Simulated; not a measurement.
# TbTl2Ga2, r2SCAN: a self-consistent calculation at fixed positions

Program: an electronic-structure code (development build), plane waves with its own PAW datasets. The cell is a known structure type with other elements put in, then strained and with its atoms displaced. It was generated, and needn't be a real material.

## Input

Lengths are in Å, energies in eV and positions fractional. Keys for the starting density, mixing and convergence are left out.

```yaml
crystal:
  lattice:
    - [-0.010194, 4.739966, 0.056034]
    - [4.800171, -0.010194, -0.033645]
    - [2.436532, 2.295697, -5.795654]
  atoms:
    - { symbol: Tb, position: [0.983095, 0.980927, 0.040423] }
    - { symbol: Tl, position: [0.778126, 0.303663, 0.458757] }
    - { symbol: Tl, position: [0.255934, 0.737066, 0.52329] }
    - { symbol: Ga, position: [0.422941, 0.398148, 0.248027] }
    - { symbol: Ga, position: [0.612594, 0.616436, 0.770806] }
kpoints:
  mp_grid: { grid: [4, 4, 3], shift: [0.5, 0.0, 0.0] }
magnetization:
  spin_polarized: false
scf:
  occupations: { method: fermi_dirac }
  lower_state_search: standard
hamiltonian:
  pseudopotentials: { kind: paw }
  xc: r2scan
basis:
  ecutwfc: 500
```

## Result

- Free energy: -40449.2284 eV per cell, -8089.8457 eV per atom (its zero depends on the PAW datasets)
- Energy extrapolated to zero smearing: -40449.1035 eV per cell
- Valence electrons: 71
- k-points at the start of the run: 24
- Spin: not polarised

Electrons near each atom are the smooth valence density's integral over a sphere (radii in Å: Tb 1.40, Tl 1.40, Ga 1.40). The spheres may overlap, only waves up to 11 Å⁻¹ are summed, and the values aren't ionic charges.

| Atom | Electrons |
|---|---|
| Tb 1 | 16.69 |
| Tl 2 | 11.45 |
| Tl 3 | 11.41 |
| Ga 4 | 12.07 |
| Ga 5 | 11.92 |

Long-wave Fourier components of the smooth valence density, as its integral over the cell times exp(-iG·r), in electrons:

| h k l | d, Å | Re | Im |
|---|---|---|---|
| 0 0 1 | 5.805 | -3.85 | -5.34 |
| 0 1 1 | 4.458 | -0.25 | -0.41 |
| 1 0 0 | 4.424 | -2.02 | 3.41 |
| 0 1 0 | 4.414 | -6.20 | 3.03 |
| 1 0 1 | 4.352 | 3.61 | 0.02 |
| 1 -1 0 | 3.379 | 16.3 | -1.76 |
| 1 1 1 | 3.365 | 15.6 | -1.61 |
| 0 1 2 | 3.034 | 25.8 | -6.52 |
| 1 0 -1 | 3.033 | 16.4 | 4.29 |
| 0 1 -1 | 2.992 | 26.6 | 3.37 |
| 1 0 2 | 2.963 | 19.1 | -7.59 |
| 1 -1 -1 | 2.955 | 27.7 | 2.26 |
| 1 1 0 | 2.920 | 28.7 | -1.24 |
| 1 1 2 | 2.903 | 21.5 | -4.09 |

This state isn't known to be the ground state.
